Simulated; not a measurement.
# Bi2Fe2Os6, PBE: a self-consistent calculation at fixed positions

Program: an electronic-structure code (development build), plane waves with its own PAW datasets. The cell is a known structure type with other elements put in, at an estimated volume. It was generated, and needn't be a real material.

## Input

Lengths are in Å, energies in eV and positions fractional. Keys for the starting density, mixing and convergence are left out.

```yaml
crystal:
  lattice:
    - [3.076088, 5.327936, 0.0]
    - [-3.076088, 5.327936, 0.0]
    - [0.0, -3.551958, 5.089374]
  atoms:
    - { symbol: Bi, position: [0.0, 0.0, 0.0] }
    - { symbol: Bi, position: [0.5, 0.5, 0.5] }
    - { symbol: Fe, position: [0.2212, 0.2212, 0.6636] }
    - { symbol: Fe, position: [0.7212, 0.7212, 0.1636] }
    - { symbol: Os, position: [0.3973, 0.5233, 0.8629] }
    - { symbol: Os, position: [0.9423, 0.3973, 0.8629] }
    - { symbol: Os, position: [0.5233, 0.9423, 0.8629] }
    - { symbol: Os, position: [0.4423, 0.0233, 0.3629] }
    - { symbol: Os, position: [0.0233, 0.8973, 0.3629] }
    - { symbol: Os, position: [0.8973, 0.4423, 0.3629] }
kpoints:
  mp_grid: { grid: [4, 4, 4], shift: [0.0, 0.0, 0.5] }
magnetization:
  spin_polarized: false
scf:
  occupations: { method: fermi_dirac, width: 0.0618 }
  lower_state_search: "off"
hamiltonian:
  pseudopotentials: { kind: paw }
  xc: pbe
basis:
  ecutwfc: 420
```

## Result

- Free energy: -102042.6796 eV per cell, -10204.2680 eV per atom (its zero depends on the PAW datasets)
- Energy extrapolated to zero smearing: -102042.6018 eV per cell
- Valence electrons: 158
- k-points at the start of the run: 10
- Spin: not polarised

Electrons near each atom are the smooth valence density's integral over a sphere (radii in Å: Bi 1.40, Fe 1.40, Os 1.40). The spheres may overlap, only waves up to 11 Å⁻¹ are summed, and the values aren't ionic charges.

| Atom | Electrons |
|---|---|
| Bi 1 | 13.28 |
| Bi 2 | 13.28 |
| Fe 3 | 17.87 |
| Fe 4 | 17.87 |
| Os 5 | 15.09 |
| Os 6 | 15.09 |
| Os 7 | 15.09 |
| Os 8 | 15.09 |
| Os 9 | 15.09 |
| Os 10 | 15.09 |

Long-wave Fourier components of the smooth valence density, as its integral over the cell times exp(-iG·r), in electrons:

| h k l | d, Å | Re | Im |
|---|---|---|---|
| 0 1 -1 | 4.369 | -19.0 | 23.6 |
| 1 0 -1 | 4.369 | -19.0 | 23.6 |
| 1 1 0 | 4.369 | -19.0 | -23.6 |
| 0 1 1 | 3.103 | 24.8 | 2.03 |
| 1 0 1 | 3.103 | 24.8 | 2.03 |
| 1 1 -2 | 3.103 | 24.8 | -2.03 |
| 1 2 -1 | 3.076 | 18.3 | 0.00 |
| 1 -1 0 | 3.076 | 18.3 | 0.00 |
| 2 1 -1 | 3.076 | 18.3 | 0.00 |
| 1 2 -2 | 2.633 | 17.6 | 15.0 |
| 1 -1 1 | 2.633 | -17.6 | 15.0 |
| 1 -1 -1 | 2.633 | 17.6 | 15.0 |
| 2 1 -2 | 2.633 | -17.6 | -15.0 |
| 1 2 0 | 2.633 | -17.6 | 15.0 |

This state isn't known to be the ground state.
